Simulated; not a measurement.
# C8Sc6Te2, a composed functional: a self-consistent calculation at fixed positions

Program: an electronic-structure code (development build), plane waves with its own PAW datasets. The cell is a known structure type with other elements put in, at an estimated volume. It was generated, and needn't be a real material.

## Input

Lengths are in Å, energies in eV and positions fractional. Keys for the starting density, mixing and convergence are left out.

```yaml
crystal:
  lattice:
    - [5.916525, 0.0, 0.0]
    - [2.958263, -6.466907, 0.0]
    - [1.566132, 0.0, -5.705258]
  atoms:
    - { symbol: C, position: [0.2901, 0.2582, 0.9187] }
    - { symbol: C, position: [0.4517, 0.2582, 0.0813] }
    - { symbol: C, position: [0.7099, 0.7418, 0.0813] }
    - { symbol: C, position: [0.5483, 0.7418, 0.9187] }
    - { symbol: C, position: [0.0466, 0.7438, 0.4184] }
    - { symbol: C, position: [0.2096, 0.7438, 0.5816] }
    - { symbol: C, position: [0.9534, 0.2562, 0.5816] }
    - { symbol: C, position: [0.7904, 0.2562, 0.4184] }
    - { symbol: Sc, position: [0.18953, 0.62094, 0.0] }
    - { symbol: Sc, position: [0.81047, 0.37906, 0.0] }
    - { symbol: Sc, position: [0.30846, 0.38308, 0.5] }
    - { symbol: Sc, position: [0.69154, 0.61692, 0.5] }
    - { symbol: Sc, position: [0.761, 0.0, 0.7621] }
    - { symbol: Sc, position: [0.239, 0.0, 0.2379] }
    - { symbol: Te, position: [0.27099, 0.0, 0.72876] }
    - { symbol: Te, position: [0.72901, 0.0, 0.27124] }
kpoints:
  mp_grid: { grid: [4, 3, 3], shift: [0.0, 0.0, 0.0] }
magnetization:
  spin_polarized: false
scf:
  occupations: { method: cold, width: 0.1296 }
  lower_state_search: "off"
hamiltonian:
  pseudopotentials: { kind: paw }
  xc: { exchange: { b88: 0.81, rpbe: 0.19 }, correlation: lda }
basis:
  ecutwfc: 420
```

## Result

- Free energy: -29144.4549 eV per cell, -1821.5284 eV per atom (its zero depends on the PAW datasets)
- Energy extrapolated to zero smearing: -29144.4580 eV per cell
- Valence electrons: 130
- k-points at the start of the run: 19
- Spin: not polarised

Electrons near each atom are the smooth valence density's integral over a sphere (radii in Å: C 1.06, Sc 1.40, Te 1.40). The spheres may overlap, only waves up to 11 Å⁻¹ are summed, and the values aren't ionic charges.

| Atom | Electrons |
|---|---|
| C 1 | 3.96 |
| C 2 | 3.96 |
| C 3 | 3.96 |
| C 4 | 3.96 |
| C 5 | 3.95 |
| C 6 | 3.95 |
| C 7 | 3.95 |
| C 8 | 3.95 |
| Sc 9 | 9.59 |
| Sc 10 | 9.59 |
| Sc 11 | 9.63 |
| Sc 12 | 9.63 |
| Sc 13 | 9.71 |
| Sc 14 | 9.71 |
| Te 15 | 14.44 |
| Te 16 | 14.44 |

Long-wave Fourier components of the smooth valence density, as its integral over the cell times exp(-iG·r), in electrons:

| h k l | d, Å | Re | Im |
|---|---|---|---|
| 0 1 0 | 6.467 | 17.6 | 0.00 |
| 0 0 1 | 5.705 | -2.16 | 0.00 |
| 1 0 0 | 5.220 | -1.95 | 0.00 |
| 1 1 0 | 5.220 | -1.95 | 0.00 |
| 1 0 1 | 4.421 | 10.9 | 0.00 |
| 1 1 1 | 4.421 | 10.9 | 0.00 |
| 0 1 1 | 4.278 | -1.79 | 0.00 |
| 0 1 -1 | 4.278 | -1.79 | 0.00 |
| 1 0 -1 | 3.457 | -10.6 | 0.00 |
| 1 1 -1 | 3.457 | -10.6 | 0.00 |
| 1 -1 0 | 3.440 | -1.86 | 0.00 |
| 1 2 0 | 3.440 | -1.86 | 0.00 |
| 0 2 0 | 3.233 | 14.8 | 0.00 |
| 1 -1 1 | 3.179 | -9.51 | 0.00 |

This state isn't known to be the ground state.
